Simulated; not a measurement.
# LiAl15P16, r2SCAN: a self-consistent calculation at fixed positions

Program: an electronic-structure code (development build), plane waves with its own PAW datasets. The cell is a crystal's, with a point defect. It was generated, and needn't be a real material.

## Input

Lengths are in Å, energies in eV and positions fractional. Keys for the starting density, mixing and convergence are left out.

```yaml
crystal:
  lattice:
    - [-5.4614855, 5.4614855, 5.4614855]
    - [5.4614855, -5.4614855, 5.4614855]
    - [5.4614855, 5.4614855, -5.4614855]
  atoms:
    - { symbol: Li, position: [0.0, 0.0, 0.0] }
    - { symbol: Al, position: [0.0, 0.25, 0.75] }
    - { symbol: Al, position: [0.0, 0.5, 0.5] }
    - { symbol: Al, position: [0.0, 0.75, 0.25] }
    - { symbol: Al, position: [0.25, 0.0, 0.75] }
    - { symbol: Al, position: [0.25, 0.25, 0.5] }
    - { symbol: Al, position: [0.25, 0.5, 0.25] }
    - { symbol: Al, position: [0.25, 0.75, 0.0] }
    - { symbol: Al, position: [0.5, 0.0, 0.5] }
    - { symbol: Al, position: [0.5, 0.25, 0.25] }
    - { symbol: Al, position: [0.5, 0.5, 0.0] }
    - { symbol: Al, position: [0.5, 0.75, 0.75] }
    - { symbol: Al, position: [0.75, 0.0, 0.25] }
    - { symbol: Al, position: [0.75, 0.25, 0.0] }
    - { symbol: Al, position: [0.75, 0.5, 0.75] }
    - { symbol: Al, position: [0.75, 0.75, 0.5] }
    - { symbol: P, position: [0.25, 0.25, 0.25], spin: 0.25 }
    - { symbol: P, position: [0.25, 0.5, 0.0] }
    - { symbol: P, position: [0.25, 0.75, 0.75] }
    - { symbol: P, position: [0.25, 0.0, 0.5] }
    - { symbol: P, position: [0.5, 0.25, 0.0] }
    - { symbol: P, position: [0.5, 0.5, 0.75] }
    - { symbol: P, position: [0.5, 0.75, 0.5] }
    - { symbol: P, position: [0.5, 0.0, 0.25] }
    - { symbol: P, position: [0.75, 0.25, 0.75] }
    - { symbol: P, position: [0.75, 0.5, 0.5] }
    - { symbol: P, position: [0.75, 0.75, 0.25] }
    - { symbol: P, position: [0.75, 0.0, 0.0], spin: 0.25 }
    - { symbol: P, position: [0.0, 0.25, 0.5] }
    - { symbol: P, position: [0.0, 0.5, 0.25] }
    - { symbol: P, position: [0.0, 0.75, 0.0], spin: 0.25 }
    - { symbol: P, position: [0.0, 0.0, 0.75], spin: 0.25 }
kpoints:
  mp_grid: { grid: [3, 3, 3], shift: [0.5, 0.5, 0.5] }
magnetization:
  spin_polarized: true
scf:
  occupations: { method: fermi_dirac, width: 0.0152 }
hamiltonian:
  pseudopotentials: { kind: paw }
  xc: r2scan
basis:
  ecutwfc: 500
total_charge: -1
```

## Result

- Free energy: -20473.8700 eV per cell, -639.8084 eV per atom (its zero depends on the PAW datasets)
- Energy extrapolated to zero smearing: -20473.8682 eV per cell
- Valence electrons: 129
- k-points at the start of the run: 4
- Spin: collinear
- Total spin moment of the cell: about 1.0 μB

Electrons near each atom are the smooth valence density's integral over a sphere (radii in Å: Li 1.40, Al 1.40, P 1.39). The spheres may overlap, only waves up to 11 Å⁻¹ are summed, and the values aren't ionic charges. The spin moments are the program's own, from other spheres that don't overlap.

| Atom | Electrons | Spin moment, μB |
|---|---|---|
| Li 1 | 3.17 | 0.03 |
| Al 2 | 2.32 | 0.00 |
| Al 3 | 2.33 | 0.00 |
| Al 4 | 2.32 | 0.00 |
| Al 5 | 2.32 | 0.00 |
| Al 6 | 2.32 | 0.00 |
| Al 7 | 2.32 | 0.00 |
| Al 8 | 2.32 | 0.00 |
| Al 9 | 2.33 | 0.00 |
| Al 10 | 2.32 | 0.00 |
| Al 11 | 2.33 | 0.00 |
| Al 12 | 2.32 | 0.00 |
| Al 13 | 2.32 | 0.00 |
| Al 14 | 2.32 | 0.00 |
| Al 15 | 2.32 | 0.00 |
| Al 16 | 2.32 | 0.00 |
| P 17 | 4.69 | 0.09 |
| P 18 | 4.81 | 0.01 |
| P 19 | 4.81 | 0.01 |
| P 20 | 4.81 | 0.01 |
| P 21 | 4.81 | 0.01 |
| P 22 | 4.81 | 0.01 |
| P 23 | 4.81 | 0.01 |
| P 24 | 4.81 | 0.01 |
| P 25 | 4.81 | 0.01 |
| P 26 | 4.81 | 0.01 |
| P 27 | 4.81 | 0.01 |
| P 28 | 4.69 | 0.09 |
| P 29 | 4.81 | 0.01 |
| P 30 | 4.81 | 0.01 |
| P 31 | 4.69 | 0.09 |
| P 32 | 4.69 | 0.09 |

Long-wave Fourier components of the smooth valence density, as its integral over the cell times exp(-iG·r), in electrons:

| h k l | d, Å | Re | Im |
|---|---|---|---|
| 0 0 1 | 7.724 | 0.51 | 0.00 |
| 0 1 0 | 7.724 | 0.51 | 0.00 |
| 0 1 -1 | 7.724 | 0.51 | 0.00 |
| 1 0 0 | 7.724 | 0.51 | 0.00 |
| 1 0 -1 | 7.724 | 0.51 | 0.00 |
| 1 -1 0 | 7.724 | 0.51 | 0.00 |
| 1 1 -1 | 5.462 | 0.70 | 0.00 |
| 1 -1 1 | 5.462 | 0.70 | 0.00 |
| 1 -1 -1 | 5.462 | 0.70 | 0.00 |
| 0 1 1 | 4.459 | 0.97 | 0.10 |
| 0 1 -2 | 4.459 | 0.97 | 0.10 |
| 0 2 -1 | 4.459 | 0.97 | -0.10 |
| 1 0 1 | 4.459 | 0.97 | 0.10 |
| 1 0 -2 | 4.459 | 0.97 | 0.10 |

This state isn't known to be the ground state.
